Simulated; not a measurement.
# Lu2Co4, PBE: a self-consistent calculation at fixed positions

Program: an electronic-structure code (development build), plane waves with its own PAW datasets. The cell is strained, with displaced atoms. It was generated, and needn't be a real material.

## Input

Lengths are in Å, energies in eV and positions fractional. Keys for the starting density, mixing and convergence are left out.

```yaml
crystal:
  lattice:
    - [0.0344, 3.482572, 3.506538]
    - [3.518052, 0.033167, 3.507772]
    - [3.545506, 3.511259, 0.005712]
  atoms:
    - { symbol: Lu, position: [0.998341, 0.003422, 0.984568] }
    - { symbol: Lu, position: [0.240499, 0.266207, 0.21849] }
    - { symbol: Co, position: [0.619815, 0.620393, 0.624232] }
    - { symbol: Co, position: [0.140857, 0.635529, 0.619745] }
    - { symbol: Co, position: [0.597488, 0.631919, 0.150649] }
    - { symbol: Co, position: [0.63007, 0.076915, 0.654588] }
kpoints:
  mp_grid: { grid: [5, 5, 5], shift: [0.5, 0.0, 0.0] }
magnetization:
  spin_polarized: false
scf:
  occupations: { method: fermi_dirac, width: 0.1113 }
  lower_state_search: "off"
hamiltonian:
  pseudopotentials: { kind: paw }
  xc: pbe
basis:
  ecutwfc: 420
```

## Result

- Free energy: -49970.7077 eV per cell, -8328.4513 eV per atom (its zero depends on the PAW datasets)
- Energy extrapolated to zero smearing: -49970.5381 eV per cell
- Valence electrons: 118
- k-points at the start of the run: 63
- Spin: not polarised

Electrons near each atom are the smooth valence density's integral over a sphere (radii in Å: Lu 1.40, Co 1.39). The spheres may overlap, only waves up to 11 Å⁻¹ are summed, and the values aren't ionic charges.

| Atom | Electrons |
|---|---|
| Lu 1 | 23.07 |
| Lu 2 | 23.11 |
| Co 3 | 16.97 |
| Co 4 | 17.01 |
| Co 5 | 17.00 |
| Co 6 | 16.97 |

Long-wave Fourier components of the smooth valence density, as the integral over the cell of the density times exp(-iG·r), in electrons:

| h k l | d, Å | Re | Im |
|---|---|---|---|
| 1 1 1 | 4.069 | -4.86 | 2.78 |
| 0 0 1 | 4.060 | 3.47 | 2.46 |
| 0 1 0 | 4.018 | 1.04 | 4.23 |
| 1 0 0 | 4.016 | -1.77 | -2.30 |
| 0 1 1 | 3.514 | 1.23 | -0.74 |
| 1 1 0 | 3.504 | 1.22 | 0.04 |
| 1 0 1 | 3.480 | -1.17 | -2.46 |
| 1 1 2 | 2.495 | 29.3 | 7.13 |
| 1 2 1 | 2.484 | 30.8 | -6.63 |
| 1 0 -1 | 2.479 | 30.6 | -3.56 |
| 2 1 1 | 2.471 | 29.9 | 8.34 |
| 0 1 -1 | 2.468 | 30.7 | -13.7 |
| 1 -1 0 | 2.451 | 30.1 | 9.38 |
| 1 2 2 | 2.128 | 32.1 | -23.1 |

This state isn't known to be the ground state. Spin polarisation was switched off, and a magnetic state may lie much lower.
